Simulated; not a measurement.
# C2NH6, a composed functional: a self-consistent calculation at fixed positions

Program: an electronic-structure code (development build), plane waves with its own PAW datasets. The system is an isolated atom, molecule or cluster in a periodic box.

## Input

Lengths are in Å, energies in eV and positions fractional. Keys for the starting density, mixing and convergence are left out.

```yaml
crystal:
  lattice:
    - [11.210817, 0.0, 0.0]
    - [0.0, 10.977818, 0.0]
    - [0.0, 0.0, 11.953034]
  atoms:
    - { symbol: C, position: [0.4795454, 0.482394328, 0.395246084] }
    - { symbol: "N", position: [0.480331087, 0.414733154, 0.509094715] }
    - { symbol: C, position: [0.588099166, 0.459403055, 0.571456655], spin: 1.0 }
    - { symbol: H, position: [0.562910222, 0.463075759, 0.356578668] }
    - { symbol: H, position: [0.406768585, 0.460761219, 0.349780162] }
    - { symbol: H, position: [0.480357439, 0.585266846, 0.418000174] }
    - { symbol: H, position: [0.408345799, 0.451703842, 0.549525775] }
    - { symbol: H, position: [0.585795019, 0.559035302, 0.57598715] }
    - { symbol: H, position: [0.593231415, 0.416828301, 0.650219838] }
kpoints:
  mp_grid: { grid: [1, 1, 1], shift: [0, 0, 0] }
magnetization:
  spin_polarized: true
scf:
  occupations: { method: gaussian, width: 0.1872 }
hamiltonian:
  pseudopotentials: { kind: paw }
  xc:
    exchange: pbe
    correlation: pbe
    exx: { coeff: 0.486, omega: 0.101 }
basis:
  ecutwfc: 420
```

## Result

- Free energy: -980.1238 eV per cell, -108.9026 eV per atom (its zero depends on the PAW datasets)
- Valence electrons: 19
- k-points at the start of the run: 1
- Spin: collinear
- Total spin moment of the cell: about 1.0 μB

Electrons near each atom are the smooth valence density's integral over a sphere (radii in Å: C 1.06, N 1.02, H 0.66). The spheres may overlap, only waves up to 11 Å⁻¹ are summed, and the values aren't ionic charges. The spin moments are the program's own, from other spheres that don't overlap.

| Atom | Electrons | Spin moment, μB |
|---|---|---|
| C 1 | 4.62 | 0.00 |
| N 2 | 5.35 | 0.00 |
| C 3 | 4.28 | 0.17 |
| H 4 | 0.92 | 0.00 |
| H 5 | 0.99 | 0.00 |
| H 6 | 0.81 | 0.00 |
| H 7 | 0.96 | 0.02 |
| H 8 | 0.88 | 0.00 |
| H 9 | 0.93 | 0.00 |

Long-wave Fourier components of the smooth valence density, as its integral over the cell times exp(-iG·r), in electrons:

| h k l | d, Å | Re | Im |
|---|---|---|---|
| 0 0 1 | 11.953 | -15.8 | -0.93 |
| 1 0 0 | 11.211 | -17.0 | 1.20 |
| 0 1 0 | 10.978 | -17.0 | -4.38 |
| 1 0 1 | 8.177 | 12.5 | 0.27 |
| 1 0 -1 | 8.177 | 16.0 | -2.10 |
| 0 1 1 | 8.085 | 14.6 | 4.82 |
| 0 1 -1 | 8.085 | 13.6 | 2.81 |
| 1 1 0 | 7.844 | 15.3 | 2.81 |
| 1 -1 0 | 7.844 | 15.1 | -5.09 |
| 1 1 1 | 6.558 | -11.4 | -3.50 |
| 1 1 -1 | 6.558 | -13.8 | -1.67 |
| 1 -1 1 | 6.558 | -10.6 | 2.84 |
| 1 -1 -1 | 6.558 | -14.7 | 5.88 |
| 0 0 2 | 5.976 | 8.61 | 0.58 |

This state isn't known to be the ground state.
